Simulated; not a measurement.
# Br8Nb2, PBE: a self-consistent calculation at fixed positions

Program: an electronic-structure code (development build), plane waves with its own PAW datasets. The cell is a known structure type with other elements put in, at an estimated volume. It was generated, and needn't be a real material.

## Input

Lengths are in Å, energies in eV and positions fractional. Keys for the starting density, mixing and convergence are left out.

```yaml
crystal:
  lattice:
    - [0.0, 7.203044, 0.0]
    - [4.140151, -3.601522, 4.669912]
    - [4.45325, 3.601522, -4.669912]
  atoms:
    - { symbol: Br, position: [0.66734, 0.19182, 0.85714] }
    - { symbol: Br, position: [0.33266, 0.80818, 0.14286] }
    - { symbol: Br, position: [0.26673, 0.7441, 0.69806] }
    - { symbol: Br, position: [0.22069, 0.2559, 0.30194] }
    - { symbol: Br, position: [0.73327, 0.2559, 0.30194] }
    - { symbol: Br, position: [0.77931, 0.7441, 0.69806] }
    - { symbol: Br, position: [0.2132, 0.24133, 0.81493] }
    - { symbol: Br, position: [0.7868, 0.75867, 0.18507] }
    - { symbol: Nb, position: [0.22198, 0.0, 0.0] }
    - { symbol: Nb, position: [0.77802, 0.0, 0.0] }
kpoints:
  mp_grid: { grid: [3, 3, 3], shift: [0.0, 0.5, 0.0] }
magnetization:
  spin_polarized: false
scf:
  occupations: { method: fermi_dirac }
  lower_state_search: "off"
hamiltonian:
  pseudopotentials: { kind: paw }
  xc: pbe
basis:
  ecutwfc: 420
```

## Result

- Free energy: -31378.4723 eV per cell, -3137.8472 eV per atom (its zero depends on the PAW datasets)
- Energy extrapolated to zero smearing: -31378.4641 eV per cell
- Valence electrons: 82
- k-points at the start of the run: 10
- Spin: not polarised

Electrons near each atom are the smooth valence density's integral over a sphere (radii in Å: Br 1.40, Nb 1.40). The spheres may overlap, only waves up to 11 Å⁻¹ are summed, and the values aren't ionic charges.

| Atom | Electrons |
|---|---|
| Br 1 | 6.22 |
| Br 2 | 6.22 |
| Br 3 | 6.13 |
| Br 4 | 6.13 |
| Br 5 | 6.13 |
| Br 6 | 6.13 |
| Br 7 | 6.16 |
| Br 8 | 6.16 |
| Nb 9 | 11.45 |
| Nb 10 | 11.45 |

Long-wave Fourier components of the smooth valence density, as its integral over the cell times exp(-iG·r), in electrons:

| h k l | d, Å | Re | Im |
|---|---|---|---|
| 0 0 1 | 6.430 | 26.2 | 0.00 |
| 0 1 0 | 6.219 | 25.5 | 0.00 |
| 1 0 0 | 5.704 | 1.63 | 0.00 |
| 1 -1 1 | 5.704 | 1.63 | 0.00 |
| 1 -1 0 | 5.519 | 3.36 | 0.00 |
| 1 0 1 | 5.519 | 3.36 | 0.00 |
| 0 1 -1 | 4.670 | 24.1 | 0.00 |
| 0 1 1 | 4.294 | 17.9 | 0.00 |
| 1 0 -1 | 3.603 | -0.67 | 0.00 |
| 1 -1 2 | 3.603 | -0.67 | 0.00 |
| 2 -1 1 | 3.602 | -14.8 | 0.00 |
| 1 1 0 | 3.528 | 0.46 | 0.00 |
| 1 -2 1 | 3.528 | 0.46 | 0.00 |
| 1 0 2 | 3.465 | 0.90 | 0.00 |

This state isn't known to be the ground state.
